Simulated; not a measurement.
# B4Se4, PBE: a self-consistent calculation at fixed positions

Program: an electronic-structure code (development build), plane waves with its own PAW datasets. The cell is a known structure type with other elements put in, then strained and with its atoms displaced. It was generated, and needn't be a real material.

## Input

Lengths are in Å, energies in eV and positions fractional. Keys for the starting density, mixing and convergence are left out.

```yaml
crystal:
  lattice:
    - [4.059523, 0.022523, 0.038312]
    - [0.055386, 9.511303, 0.059121]
    - [0.033523, 0.021037, 3.554914]
  atoms:
    - { symbol: B, position: [0.114888, 0.125657, 0.28782] }
    - { symbol: B, position: [0.844968, 0.890698, 0.733317] }
    - { symbol: B, position: [0.560023, 0.373627, 0.71804] }
    - { symbol: B, position: [0.423095, 0.622222, 0.260518] }
    - { symbol: Se, position: [0.492773, 0.841714, 0.228303] }
    - { symbol: Se, position: [0.506716, 0.153029, 0.779874] }
    - { symbol: Se, position: [0.993935, 0.622249, 0.749978] }
    - { symbol: Se, position: [0.997634, 0.35187, 0.246017] }
kpoints:
  mp_grid: { grid: [5, 2, 5], shift: [0.5, 0.5, 0.5] }
magnetization:
  spin_polarized: false
scf:
  occupations: { method: fermi_dirac }
  lower_state_search: "off"
hamiltonian:
  pseudopotentials: { kind: paw }
  xc: pbe
basis:
  ecutwfc: 420
```

## Result

- Free energy: -22489.4295 eV per cell, -2811.1787 eV per atom (its zero depends on the PAW datasets)
- Energy extrapolated to zero smearing: -22489.3603 eV per cell
- Valence electrons: 76
- k-points at the start of the run: 25
- Spin: not polarised

Electrons near each atom are the smooth valence density's integral over a sphere (radii in Å: B 1.15, Se 1.40). The spheres may overlap, only waves up to 11 Å⁻¹ are summed, and the values aren't ionic charges.

| Atom | Electrons |
|---|---|
| B 1 | 2.26 |
| B 2 | 2.16 |
| B 3 | 2.26 |
| B 4 | 2.26 |
| Se 5 | 14.97 |
| Se 6 | 14.97 |
| Se 7 | 14.77 |
| Se 8 | 14.89 |

Long-wave Fourier components of the smooth valence density, as its integral over the cell times exp(-iG·r), in electrons:

| h k l | d, Å | Re | Im |
|---|---|---|---|
| 0 1 0 | 9.510 | -2.89 | -1.60 |
| 0 2 0 | 4.755 | -12.9 | -0.92 |
| 1 0 0 | 4.059 | -0.84 | 0.71 |
| 1 1 0 | 3.748 | -25.8 | -1.79 |
| 1 -1 0 | 3.718 | -25.8 | 1.68 |
| 0 0 1 | 3.554 | 3.15 | -0.10 |
| 0 1 1 | 3.342 | 3.54 | -1.39 |
| 0 1 -1 | 3.316 | 0.09 | 0.61 |
| 0 3 0 | 3.170 | -3.59 | 3.70 |
| 1 2 0 | 3.104 | 3.76 | -0.30 |
| 1 -2 0 | 3.070 | 7.38 | 0.64 |
| 0 2 1 | 2.863 | 33.9 | 3.92 |
| 0 2 -1 | 2.831 | -36.5 | -4.45 |
| 1 0 1 | 2.699 | -6.38 | -0.07 |

This state isn't known to be the ground state.
